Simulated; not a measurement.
# NbC, a composed functional: a self-consistent calculation at fixed positions

Program: an electronic-structure code (development build), plane waves with its own PAW datasets. The cell matches entry 9008682 of the Crystallography Open Database, at 0.983 times its volume per atom.

## Input

Lengths are in Å, energies in eV and positions fractional. Keys for the starting density, mixing and convergence are left out.

```yaml
crystal:
  lattice:
    - [0.0, 2.22143879, 2.22143879]
    - [2.22143879, 0.0, 2.22143879]
    - [2.22143879, 2.22143879, 0.0]
  atoms:
    - { symbol: Nb, position: [0.0, 0.0, 0.0] }
    - { symbol: C, position: [0.5, 0.5, 0.5] }
kpoints:
  mp_grid: { grid: [7, 7, 7], shift: [0.0, 0.0, 0.0] }
magnetization:
  spin_polarized: false
scf:
  occupations: { method: cold, width: 0.0184 }
  lower_state_search: "off"
hamiltonian:
  pseudopotentials: { kind: paw }
  xc: { exchange: r2scan, correlation: pbe }
basis:
  ecutwfc: 500
```

## Result

- Free energy: -4816.2669 eV per cell, -2408.1335 eV per atom (its zero depends on the PAW datasets)
- Energy extrapolated to zero smearing: -4816.2668 eV per cell
- Valence electrons: 17
- k-points at the start of the run: 20
- Spin: not polarised

Electrons near each atom are the smooth valence density's integral over a sphere (radii in Å: Nb 1.40, C 1.06). The spheres may overlap, only waves up to 11 Å⁻¹ are summed, and the values aren't ionic charges.

| Atom | Electrons |
|---|---|
| Nb 1 | 11.71 |
| C 2 | 4.10 |

Long-wave Fourier components of the smooth valence density, as its integral over the cell times exp(-iG·r), in electrons:

| h k l | d, Å | Re | Im |
|---|---|---|---|
| 0 0 1 | 2.565 | 3.54 | 0.00 |
| 0 1 0 | 2.565 | 3.54 | 0.00 |
| 1 0 0 | 2.565 | 3.54 | 0.00 |
| 1 1 1 | 2.565 | 3.54 | 0.00 |
| 0 1 1 | 2.221 | 6.03 | 0.00 |
| 1 0 1 | 2.221 | 6.03 | 0.00 |
| 1 1 0 | 2.221 | 6.03 | 0.00 |
| 0 1 -1 | 1.571 | 2.59 | 0.00 |
| 1 0 -1 | 1.571 | 2.59 | 0.00 |
| 1 1 2 | 1.571 | 2.59 | 0.00 |
| 1 -1 0 | 1.571 | 2.59 | 0.00 |
| 1 2 1 | 1.571 | 2.59 | 0.00 |
| 2 1 1 | 1.571 | 2.59 | 0.00 |
| 0 1 2 | 1.340 | 0.96 | 0.00 |

This state isn't known to be the ground state.
